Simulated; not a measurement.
# P2Sr2Ag2, r2SCAN: a self-consistent calculation at fixed positions

Program: an electronic-structure code (development build), plane waves with its own PAW datasets. The cell is a known structure type with other elements put in, at an estimated volume, with no exact symmetry. It was generated, and needn't be a real material.

## Input

Lengths are in Å, energies in eV and positions fractional. Keys for the starting density, mixing and convergence are left out.

```yaml
crystal:
  lattice:
    - [4.45299025, 0.00706969, -0.09938516]
    - [-2.22037262, 3.89429003, 0.1057788]
    - [-0.18551579, 0.12088817, 8.61704754]
  atoms:
    - { symbol: P, position: [0.321754, 0.684902, 0.270175] }
    - { symbol: P, position: [0.661293, 0.310664, 0.750385] }
    - { symbol: Sr, position: [0.997338, 0.987482, 0.019784] }
    - { symbol: Sr, position: [0.93829, 0.933687, 0.509209] }
    - { symbol: Ag, position: [0.304258, 0.637103, 0.757227] }
    - { symbol: Ag, position: [0.663861, 0.348157, 0.252382] }
kpoints:
  mp_grid: { grid: [5, 5, 2], shift: [0.0, 0.5, 0.5] }
magnetization:
  spin_polarized: false
scf:
  occupations: { method: gaussian, width: 0.1157 }
  lower_state_search: "off"
hamiltonian:
  pseudopotentials: { kind: paw }
  xc: r2scan
basis:
  ecutwfc: 500
```

## Result

- Free energy: -23841.5009 eV per cell, -3973.5835 eV per atom (its zero depends on the PAW datasets)
- Energy extrapolated to zero smearing: -23841.5009 eV per cell
- Valence electrons: 68
- k-points at the start of the run: 25
- Spin: not polarised

Electrons near each atom are the smooth valence density's integral over a sphere (radii in Å: P 1.39, Sr 1.40, Ag 1.40). The spheres may overlap, only waves up to 11 Å⁻¹ are summed, and the values aren't ionic charges.

| Atom | Electrons |
|---|---|
| P 1 | 4.49 |
| P 2 | 4.46 |
| Sr 3 | 7.98 |
| Sr 4 | 8.00 |
| Ag 5 | 18.16 |
| Ag 6 | 18.17 |

Long-wave Fourier components of the smooth valence density, as the integral over the cell of the density times exp(-iG·r), in electrons:

| h k l | d, Å | Re | Im |
|---|---|---|---|
| 0 0 1 | 8.608 | -0.08 | -0.54 |
| 0 0 2 | 4.304 | -24.4 | 0.32 |
| 0 1 0 | 3.897 | -8.93 | 2.05 |
| 1 0 0 | 3.871 | -3.81 | 0.95 |
| 1 -1 0 | 3.857 | -4.90 | -1.39 |
| 1 -1 -1 | 3.591 | 21.2 | 1.89 |
| 0 1 1 | 3.588 | -17.4 | -2.83 |
| 1 0 -1 | 3.563 | -20.4 | -4.41 |
| 0 1 -1 | 3.512 | 17.8 | -0.09 |
| 1 0 1 | 3.499 | 21.1 | -0.54 |
| 1 -1 1 | 3.454 | -21.1 | -1.22 |
| 1 -1 -2 | 2.950 | 23.2 | 3.00 |
| 0 1 2 | 2.931 | 24.3 | 0.25 |
| 1 0 -2 | 2.913 | 19.1 | 5.13 |

This state isn't known to be the ground state.
